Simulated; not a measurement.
# CeHg, PBE with spin-orbit coupling: a self-consistent calculation at fixed positions

Program: an electronic-structure code (development build), plane waves with its own PAW datasets. The cell is a known structure type with other elements put in, then strained and with its atoms displaced. It was generated, and needn't be a real material.

## Input

Lengths are in Å, energies in eV and positions fractional. Keys for the starting density, mixing and convergence are left out.

```yaml
crystal:
  lattice:
    - [-0.119195, 3.131946, 3.132476]
    - [3.084072, -0.10696, 3.120241]
    - [2.989023, 3.024662, -0.011911]
  atoms:
    - { symbol: Ce, position: [0.985448, 0.992619, 0.014122], spin: 1, spin_axis: [0.96732, 0.01502, 0.25311] }
    - { symbol: Hg, position: [0.47157, 0.492767, 0.529378] }
kpoints:
  mp_grid: { grid: [5, 5, 5], shift: [0.0, 0.5, 0.5] }
magnetization:
  noncollinear: true
  spin_orbit: true
scf:
  occupations: { method: fermi_dirac }
hamiltonian:
  pseudopotentials: { kind: paw_fr }
  xc: pbe
basis:
  ecutwfc: 420
```

## Result

- Free energy: -20435.9183 eV per cell, -10217.9592 eV per atom (its zero depends on the PAW datasets)
- Energy extrapolated to zero smearing: -20435.7837 eV per cell
- Valence electrons: 32
- k-points at the start of the run: 125
- Spin: spinor wavefunctions
- Total spin moment of the cell: about (1.0, 1.2, 0.1) μB

Electrons near each atom are the smooth valence density's integral over a sphere (radii in Å: Ce 1.40, Hg 1.40). The spheres may overlap, only waves up to 11 Å⁻¹ are summed, and the values aren't ionic charges. The spin moments are the program's own, under a smooth weight round each atom that overlaps its neighbours', so an atom can show some of a neighbour's spin and they needn't add up to the total.

| Atom | Electrons | Spin moment (x, y, z), μB |
|---|---|---|
| Ce 1 | 9.29 | 0.59, 0.70, 0.04 |
| Hg 2 | 18.75 | 0.05, 0.06, 0.00 |

Long-wave Fourier components of the smooth valence density, as its integral over the cell times exp(-iG·r), in electrons:

| h k l | d, Å | Re | Im |
|---|---|---|---|
| 1 0 0 | 3.694 | -8.16 | -2.02 |
| 0 1 0 | 3.675 | -8.35 | -0.37 |
| 0 0 1 | 3.527 | -8.08 | 2.08 |
| 1 1 1 | 3.509 | -8.29 | -0.27 |
| 1 1 0 | 3.132 | 17.4 | 3.54 |
| 1 0 1 | 3.126 | 17.7 | -0.06 |
| 0 1 1 | 3.091 | 17.4 | -1.98 |
| 1 -1 0 | 2.277 | 11.7 | 1.34 |
| 0 1 -1 | 2.213 | 11.0 | 2.35 |
| 2 1 1 | 2.212 | 11.0 | 2.26 |
| 1 0 -1 | 2.208 | 10.6 | 3.57 |
| 1 2 1 | 2.192 | 11.0 | 0.96 |
| 1 1 2 | 2.126 | 10.4 | -1.30 |
| 2 0 1 | 1.921 | -5.72 | -1.12 |

This state isn't known to be the ground state. An open f shell has many self-consistent states, and a run often ends in a higher one.
